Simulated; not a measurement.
# Rb2Cl6Cr2, r2SCAN: a self-consistent calculation at fixed positions

Program: an electronic-structure code (development build), plane waves with its own PAW datasets. The cell is a known structure type with other elements put in, at an estimated volume. It was generated, and needn't be a real material.

## Input

Lengths are in Å, energies in eV and positions fractional. Keys for the starting density, mixing and convergence are left out.

```yaml
crystal:
  lattice:
    - [3.65116394, 6.32400072, 0.0]
    - [-3.65116394, 6.32400072, 0.0]
    - [0.0, 0.0, 6.08695198]
  atoms:
    - { symbol: Rb, position: [0.3333, 0.3334, 0.75] }
    - { symbol: Rb, position: [0.6666, 0.6667, 0.25] }
    - { symbol: Cl, position: [0.15754, 0.15754, 0.25] }
    - { symbol: Cl, position: [0.84246, 0.31508, 0.75] }
    - { symbol: Cl, position: [0.68492, 0.15754, 0.25] }
    - { symbol: Cl, position: [0.84246, 0.84246, 0.75] }
    - { symbol: Cl, position: [0.15754, 0.68492, 0.25] }
    - { symbol: Cl, position: [0.31508, 0.84246, 0.75] }
    - { symbol: Cr, position: [0.0, 0.0, 0.0] }
    - { symbol: Cr, position: [0.0, 0.0, 0.5] }
kpoints:
  mp_grid: { grid: [3, 3, 3], shift: [0.0, 0.0, 0.5] }
magnetization:
  spin_polarized: false
scf:
  occupations: { method: fermi_dirac }
  lower_state_search: "off"
hamiltonian:
  pseudopotentials: { kind: paw }
  xc: r2scan
basis:
  ecutwfc: 500
```

## Result

- Free energy: -19835.3319 eV per cell, -1983.5332 eV per atom (its zero depends on the PAW datasets)
- Energy extrapolated to zero smearing: -19835.0593 eV per cell
- Valence electrons: 88
- k-points at the start of the run: 8
- Spin: not polarised

Electrons near each atom are the smooth valence density's integral over a sphere (radii in Å: Rb 1.40, Cl 1.28, Cr 1.40). The spheres may overlap, only waves up to 11 Å⁻¹ are summed, and the values aren't ionic charges.

| Atom | Electrons |
|---|---|
| Rb 1 | 7.42 |
| Rb 2 | 7.42 |
| Cl 3 | 6.24 |
| Cl 4 | 6.24 |
| Cl 5 | 6.24 |
| Cl 6 | 6.24 |
| Cl 7 | 6.24 |
| Cl 8 | 6.24 |
| Cr 9 | 13.03 |
| Cr 10 | 13.03 |

Long-wave Fourier components of the smooth valence density, as its integral over the cell times exp(-iG·r), in electrons:

| h k l | d, Å | Re | Im |
|---|---|---|---|
| 0 1 0 | 6.324 | 26.3 | 0.00 |
| 1 0 0 | 6.324 | 26.3 | 0.00 |
| 1 1 0 | 6.324 | 26.3 | 0.00 |
| 0 1 1 | 4.386 | 2.55 | 0.00 |
| 0 1 -1 | 4.386 | -2.55 | 0.00 |
| 1 0 1 | 4.386 | 2.55 | 0.00 |
| 1 0 -1 | 4.386 | -2.55 | 0.00 |
| 1 1 1 | 4.386 | -2.55 | 0.00 |
| 1 1 -1 | 4.386 | 2.55 | 0.00 |
| 1 -1 0 | 3.651 | 22.4 | 0.01 |
| 1 2 0 | 3.651 | 22.4 | 0.00 |
| 2 1 0 | 3.651 | 22.4 | 0.00 |
| 0 2 0 | 3.162 | 3.68 | 0.00 |
| 2 0 0 | 3.162 | 3.68 | 0.00 |

This state isn't known to be the ground state.
